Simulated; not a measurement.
# H2Si2Ga2Ca2, a composed functional: a self-consistent calculation at fixed positions

Program: an electronic-structure code (development build), plane waves with its own PAW datasets. The cell is strained, with displaced atoms. It was generated, and needn't be a real material.

## Input

Lengths are in Å, energies in eV and positions fractional. Keys for the starting density, mixing and convergence are left out.

```yaml
crystal:
  lattice:
    - [6.255799, 3.549065, 0.030155]
    - [-2.07825, 3.536913, 0.098941]
    - [-0.04004, 0.109888, 4.587721]
  atoms:
    - { symbol: H, position: [0.343123, 0.986382, 0.961883] }
    - { symbol: H, position: [0.842948, 0.490249, 0.928739] }
    - { symbol: Si, position: [0.168756, 0.507418, 0.449916] }
    - { symbol: Si, position: [0.635441, 0.973885, 0.461842] }
    - { symbol: Ga, position: [0.311926, 0.011126, 0.554417] }
    - { symbol: Ga, position: [0.858348, 0.491174, 0.535533] }
    - { symbol: Ca, position: [0.017303, 0.036954, 0.959631] }
    - { symbol: Ca, position: [0.478504, 0.517163, 0.007334] }
kpoints:
  mp_grid: { grid: [3, 5, 4], shift: [0.5, 0.5, 0.0] }
magnetization:
  spin_polarized: false
scf:
  occupations: { method: gaussian, width: 0.0115 }
  lower_state_search: "off"
hamiltonian:
  pseudopotentials: { kind: paw }
  xc: { exchange: r2scan, correlation: pbesol }
basis:
  ecutwfc: 500
```

## Result

- Free energy: -12558.9458 eV per cell, -1569.8682 eV per atom (its zero depends on the PAW datasets)
- Energy extrapolated to zero smearing: -12558.9458 eV per cell
- Valence electrons: 56
- k-points at the start of the run: 31
- Spin: not polarised

Electrons near each atom are the smooth valence density's integral over a sphere (radii in Å: H 0.66, Si 1.40, Ga 1.40, Ca 1.40). The spheres may overlap, only waves up to 11 Å⁻¹ are summed, and the values aren't ionic charges.

| Atom | Electrons |
|---|---|
| H 1 | 0.68 |
| H 2 | 0.67 |
| Si 3 | 3.62 |
| Si 4 | 3.32 |
| Ga 5 | 12.41 |
| Ga 6 | 12.23 |
| Ca 7 | 8.43 |
| Ca 8 | 8.43 |

Long-wave Fourier components of the smooth valence density, as its integral over the cell times exp(-iG·r), in electrons:

| h k l | d, Å | Re | Im |
|---|---|---|---|
| 1 0 0 | 7.191 | 2.43 | -4.23 |
| 0 0 1 | 4.583 | -9.21 | 6.83 |
| 0 1 0 | 4.098 | -0.17 | -1.71 |
| 1 0 1 | 3.881 | -1.30 | 1.94 |
| 1 0 -1 | 3.849 | -3.79 | -2.57 |
| 2 0 0 | 3.596 | 1.37 | 15.3 |
| 1 -1 0 | 3.584 | -0.23 | -12.7 |
| 1 1 0 | 3.537 | -0.82 | -17.7 |
| 0 1 1 | 3.133 | 0.89 | 2.95 |
| 0 1 -1 | 2.983 | -0.62 | -2.36 |
| 1 -1 -1 | 2.878 | 14.0 | 14.8 |
| 1 1 1 | 2.866 | 25.2 | 9.01 |
| 2 0 1 | 2.842 | 13.4 | -12.5 |
| 2 0 -1 | 2.817 | 22.3 | -9.63 |

This state isn't known to be the ground state.
